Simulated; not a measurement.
# Pb2Pr6, PBE: a self-consistent calculation at fixed positions

Program: an electronic-structure code (development build), plane waves with its own PAW datasets. The cell is a slab in vacuum. It was generated, and needn't be a real material.

## Input

Lengths are in Å, energies in eV and positions fractional. Keys for the starting density, mixing and convergence are left out.

```yaml
crystal:
  lattice:
    - [4.948877, 0.0, 0.0]
    - [-0.014306, 4.88911, 0.0]
    - [0.0, 0.0, 20.337665]
  atoms:
    - { symbol: Pb, position: [0.026455, 0.011979, 0.074848] }
    - { symbol: Pb, position: [0.972052, 0.010129, 0.295456] }
    - { symbol: Pr, position: [0.492975, 0.457727, 0.06371] }
    - { symbol: Pr, position: [0.487447, 0.532822, 0.302696] }
    - { symbol: Pr, position: [0.000162, 0.496763, 0.198428] }
    - { symbol: Pr, position: [0.002306, 0.536825, 0.445144] }
    - { symbol: Pr, position: [0.490854, 0.031473, 0.185452] }
    - { symbol: Pr, position: [0.496674, 0.087163, 0.428447] }
kpoints:
  mp_grid: { grid: [4, 4, 1], shift: [0.5, 0.5, 0.0] }
magnetization:
  spin_polarized: false
scf:
  occupations: { method: fermi_dirac }
  lower_state_search: "off"
hamiltonian:
  pseudopotentials: { kind: paw }
  xc: pbe
basis:
  ecutwfc: 420
```

## Result

- Free energy: -65416.5460 eV per cell, -8177.0683 eV per atom (its zero depends on the PAW datasets)
- Energy extrapolated to zero smearing: -65415.2844 eV per cell
- Valence electrons: 106
- k-points at the start of the run: 8
- Spin: not polarised

Electrons near each atom are the smooth valence density's integral over a sphere (radii in Å: Pb 1.40, Pr 1.40). The spheres may overlap, only waves up to 11 Å⁻¹ are summed, and the values aren't ionic charges.

| Atom | Electrons |
|---|---|
| Pb 1 | 12.14 |
| Pb 2 | 12.18 |
| Pr 3 | 10.41 |
| Pr 4 | 10.53 |
| Pr 5 | 10.57 |
| Pr 6 | 10.43 |
| Pr 7 | 10.56 |
| Pr 8 | 10.47 |

Long-wave Fourier components of the smooth valence density, as its integral over the cell times exp(-iG·r), in electrons:

| h k l | d, Å | Re | Im |
|---|---|---|---|
| 0 0 1 | 20.338 | 1.63 | -70.1 |
| 0 0 2 | 10.169 | -5.66 | -3.68 |
| 0 0 3 | 6.779 | -2.78 | -18.3 |
| 0 0 4 | 5.084 | 4.65 | -2.19 |
| 1 0 0 | 4.949 | 3.23 | -1.92 |
| 0 1 0 | 4.889 | 2.79 | -6.72 |
| 1 0 1 | 4.809 | -0.16 | -4.46 |
| 1 0 -1 | 4.809 | 0.77 | 0.09 |
| 0 1 1 | 4.754 | 0.13 | -5.04 |
| 0 1 -1 | 4.754 | 6.89 | 1.47 |
| 1 0 2 | 4.450 | -3.61 | -4.08 |
| 1 0 -2 | 4.450 | 1.13 | -0.13 |
| 0 1 2 | 4.406 | -4.33 | -5.23 |
| 0 1 -2 | 4.406 | -0.22 | -0.28 |

This state isn't known to be the ground state.
